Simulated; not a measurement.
# ErTe4Ni2Cs2Sn, a composed functional: a self-consistent calculation at fixed positions

Program: an electronic-structure code (development build), plane waves with its own PAW datasets. The cell is a crystal's, with a point defect. It was generated, and needn't be a real material.

## Input

Lengths are in Å, energies in eV and positions fractional. Keys for the starting density, mixing and convergence are left out.

```yaml
crystal:
  lattice:
    - [6.537705, 0.000125, 0.01939]
    - [3.268707, -7.342728, 0.095191]
    - [-0.01942, 0.073498, -6.623916]
  atoms:
    - { symbol: Er, position: [0.973334, 0.046136, 0.973806] }
    - { symbol: Te, position: [0.136123, 0.204428, 0.204742] }
    - { symbol: Te, position: [0.858851, 0.816921, 0.244755] }
    - { symbol: Te, position: [0.323695, 0.821452, 0.801216] }
    - { symbol: Te, position: [0.634591, 0.210696, 0.762171] }
    - { symbol: Ni, position: [0.94749, 0.029187, 0.487068] }
    - { symbol: Ni, position: [0.435838, 0.020951, 0.972094] }
    - { symbol: Cs, position: [0.457654, 0.517996, 0.262679] }
    - { symbol: Cs, position: [0.031138, 0.494291, 0.751923] }
    - { symbol: Sn, position: [0.612352, 0.955265, 0.618477] }
kpoints:
  mp_grid: { grid: [3, 3, 3], shift: [0.0, 0.5, 0.0] }
magnetization:
  spin_polarized: false
scf:
  occupations: { method: fermi_dirac }
  lower_state_search: "off"
hamiltonian:
  pseudopotentials: { kind: paw }
  xc:
    exchange: { pbe: { weight: 1.0, kappa: 0.87, mu: 0.2463 } }
    correlation: pbesol
basis:
  ecutwfc: 420
```

## Result

- Free energy: -69382.7107 eV per cell, -6938.2711 eV per atom (its zero depends on the PAW datasets)
- Energy extrapolated to zero smearing: -69382.3821 eV per cell
- Valence electrons: 154
- k-points at the start of the run: 14
- Spin: not polarised

Electrons near each atom are the smooth valence density's integral over a sphere (radii in Å: Er 1.40, Te 1.40, Ni 1.38, Cs 1.40, Sn 1.40). The spheres may overlap, only waves up to 11 Å⁻¹ are summed, and the values aren't ionic charges.

| Atom | Electrons |
|---|---|
| Er 1 | 20.65 |
| Te 2 | 14.38 |
| Te 3 | 14.20 |
| Te 4 | 14.43 |
| Te 5 | 14.62 |
| Ni 6 | 17.42 |
| Ni 7 | 17.85 |
| Cs 8 | 6.69 |
| Cs 9 | 6.69 |
| Sn 10 | 12.62 |

Long-wave Fourier components of the smooth valence density, as its integral over the cell times exp(-iG·r), in electrons:

| h k l | d, Å | Re | Im |
|---|---|---|---|
| 0 1 0 | 7.341 | 70.6 | -8.76 |
| 0 0 1 | 6.622 | 19.9 | 12.8 |
| 1 0 0 | 5.973 | 13.2 | 4.97 |
| 1 1 0 | 5.972 | 11.4 | 3.62 |
| 0 1 -1 | 4.974 | 12.1 | -18.3 |
| 0 1 1 | 4.863 | 14.1 | 4.19 |
| 1 1 -1 | 4.468 | -3.92 | -25.0 |
| 1 0 1 | 4.444 | -7.30 | -43.3 |
| 1 0 -1 | 4.427 | -3.08 | 6.82 |
| 1 1 1 | 4.403 | -7.12 | -8.47 |
| 1 -1 0 | 3.918 | 9.60 | 14.8 |
| 1 2 0 | 3.918 | 5.37 | -7.64 |
| 0 2 0 | 3.671 | 24.8 | -8.07 |
| 1 2 -1 | 3.405 | -11.2 | -47.0 |

This state isn't known to be the ground state.
